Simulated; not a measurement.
# BeK4As2, PBEsol: a self-consistent calculation at fixed positions

Program: an electronic-structure code (development build), plane waves with its own PAW datasets. The cell is strained, with displaced atoms. It was generated, and needn't be a real material.

## Input

Lengths are in Å, energies in eV and positions fractional. Keys for the starting density, mixing and convergence are left out.

```yaml
crystal:
  lattice:
    - [2.78083, 5.033678, -0.022029]
    - [-2.75986, 5.021571, -0.03467]
    - [0.012146, -3.401304, 8.84937]
  atoms:
    - { symbol: Be, position: [0.0005, 0.972045, 0.001998] }
    - { symbol: K, position: [0.406953, 0.367666, 0.14294] }
    - { symbol: K, position: [0.608951, 0.630299, 0.862193] }
    - { symbol: As, position: [0.077378, 0.097505, 0.235763] }
    - { symbol: As, position: [0.924114, 0.94362, 0.766461] }
    - { symbol: K, position: [0.192171, 0.216995, 0.619158] }
    - { symbol: K, position: [0.799817, 0.795542, 0.39008] }
kpoints:
  mp_grid: { grid: [4, 4, 2], shift: [0.0, 0.5, 0.0] }
magnetization:
  spin_polarized: false
scf:
  occupations: { method: fermi_dirac, width: 0.0675 }
  lower_state_search: "off"
hamiltonian:
  pseudopotentials: { kind: paw }
  xc: pbesol
basis:
  ecutwfc: 420
```

## Result

- Free energy: -15783.0293 eV per cell, -2254.7185 eV per atom (its zero depends on the PAW datasets)
- Energy extrapolated to zero smearing: -15783.0293 eV per cell
- Valence electrons: 68
- k-points at the start of the run: 16
- Spin: not polarised

Electrons near each atom are the smooth valence density's integral over a sphere (radii in Å: Be 1.31, K 1.40, As 1.40). The spheres may overlap, only waves up to 11 Å⁻¹ are summed, and the values aren't ionic charges.

| Atom | Electrons |
|---|---|
| Be 1 | 1.99 |
| K 2 | 7.84 |
| K 3 | 7.84 |
| As 4 | 14.07 |
| As 5 | 14.06 |
| K 6 | 7.83 |
| K 7 | 7.83 |

Long-wave Fourier components of the smooth valence density, as its integral over the cell times exp(-iG·r), in electrons:

| h k l | d, Å | Re | Im |
|---|---|---|---|
| 0 0 1 | 8.830 | 2.66 | 0.15 |
| 1 1 -1 | 4.949 | 17.8 | -2.32 |
| 1 0 0 | 4.780 | 17.6 | 0.55 |
| 0 1 0 | 4.757 | 17.8 | -2.89 |
| 1 1 0 | 4.683 | 5.77 | -1.66 |
| 1 0 -1 | 4.566 | 2.59 | -0.56 |
| 0 1 -1 | 4.563 | 5.65 | -1.34 |
| 0 0 2 | 4.415 | -24.4 | 0.29 |
| 1 1 -2 | 4.026 | -15.7 | 1.66 |
| 1 0 1 | 3.916 | -15.3 | 0.86 |
| 0 1 1 | 3.892 | -14.6 | 1.04 |
| 1 1 1 | 3.627 | 5.00 | 1.41 |
| 0 1 -2 | 3.592 | 4.73 | 2.72 |
| 1 0 -2 | 3.585 | 3.06 | 0.65 |

This state isn't known to be the ground state.
